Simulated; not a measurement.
# YGe2Al2, a composed functional: a self-consistent calculation at fixed positions

Program: an electronic-structure code (development build), plane waves with its own PAW datasets. The cell matches entry 1537030 of the Crystallography Open Database, at 1.000 times its volume per atom.

## Input

Lengths are in Å, energies in eV and positions fractional. Keys for the starting density, mixing and convergence are left out.

```yaml
crystal:
  lattice:
    - [4.204465, 0.0, 0.0]
    - [-2.102232, 3.641176, 0.0]
    - [0.0, 0.0, 6.698147]
  atoms:
    - { symbol: "Y", position: [0.0, 0.0, 0.0] }
    - { symbol: Ge, position: [0.3333, 0.6667, 0.2573] }
    - { symbol: Ge, position: [0.6667, 0.3333, 0.7427] }
    - { symbol: Al, position: [0.3333, 0.6667, 0.642] }
    - { symbol: Al, position: [0.6667, 0.3333, 0.358] }
kpoints:
  mp_grid: { grid: [5, 5, 3], shift: [0.0, 0.0, 0.5] }
magnetization:
  spin_polarized: false
scf:
  occupations: { method: fermi_dirac }
  lower_state_search: "off"
hamiltonian:
  pseudopotentials: { kind: paw }
  xc: { exchange: b88, correlation: pbe }
basis:
  ecutwfc: 420
```

## Result

- Free energy: -13554.8788 eV per cell, -2710.9758 eV per atom (its zero depends on the PAW datasets)
- Energy extrapolated to zero smearing: -13554.8559 eV per cell
- Valence electrons: 45
- k-points at the start of the run: 24
- Spin: not polarised

Electrons near each atom are the smooth valence density's integral over a sphere (radii in Å: Y 1.40, Ge 1.40, Al 1.40). The spheres may overlap, only waves up to 11 Å⁻¹ are summed, and the values aren't ionic charges.

| Atom | Electrons |
|---|---|
| Y 1 | 8.86 |
| Ge 2 | 13.30 |
| Ge 3 | 13.30 |
| Al 4 | 2.23 |
| Al 5 | 2.23 |

Long-wave Fourier components of the smooth valence density, as its integral over the cell times exp(-iG·r), in electrons:

| h k l | d, Å | Re | Im |
|---|---|---|---|
| 0 0 1 | 6.698 | 5.26 | 0.00 |
| 1 0 0 | 3.641 | -5.32 | 0.00 |
| 0 1 0 | 3.641 | -5.32 | 0.00 |
| 1 -1 0 | 3.641 | -5.33 | 0.00 |
| 0 0 2 | 3.349 | -15.1 | 0.00 |
| 1 0 1 | 3.199 | -10.2 | 0.00 |
| 1 0 -1 | 3.199 | 23.1 | 0.00 |
| 0 1 1 | 3.199 | 23.1 | 0.00 |
| 0 1 -1 | 3.199 | -10.2 | 0.00 |
| 1 -1 1 | 3.199 | 23.1 | 0.00 |
| 1 -1 -1 | 3.199 | -10.2 | 0.00 |
| 0 1 2 | 2.465 | 11.4 | 0.00 |
| 0 1 -2 | 2.465 | 13.8 | 0.00 |
| 1 0 2 | 2.465 | 13.8 | 0.00 |

This state isn't known to be the ground state.
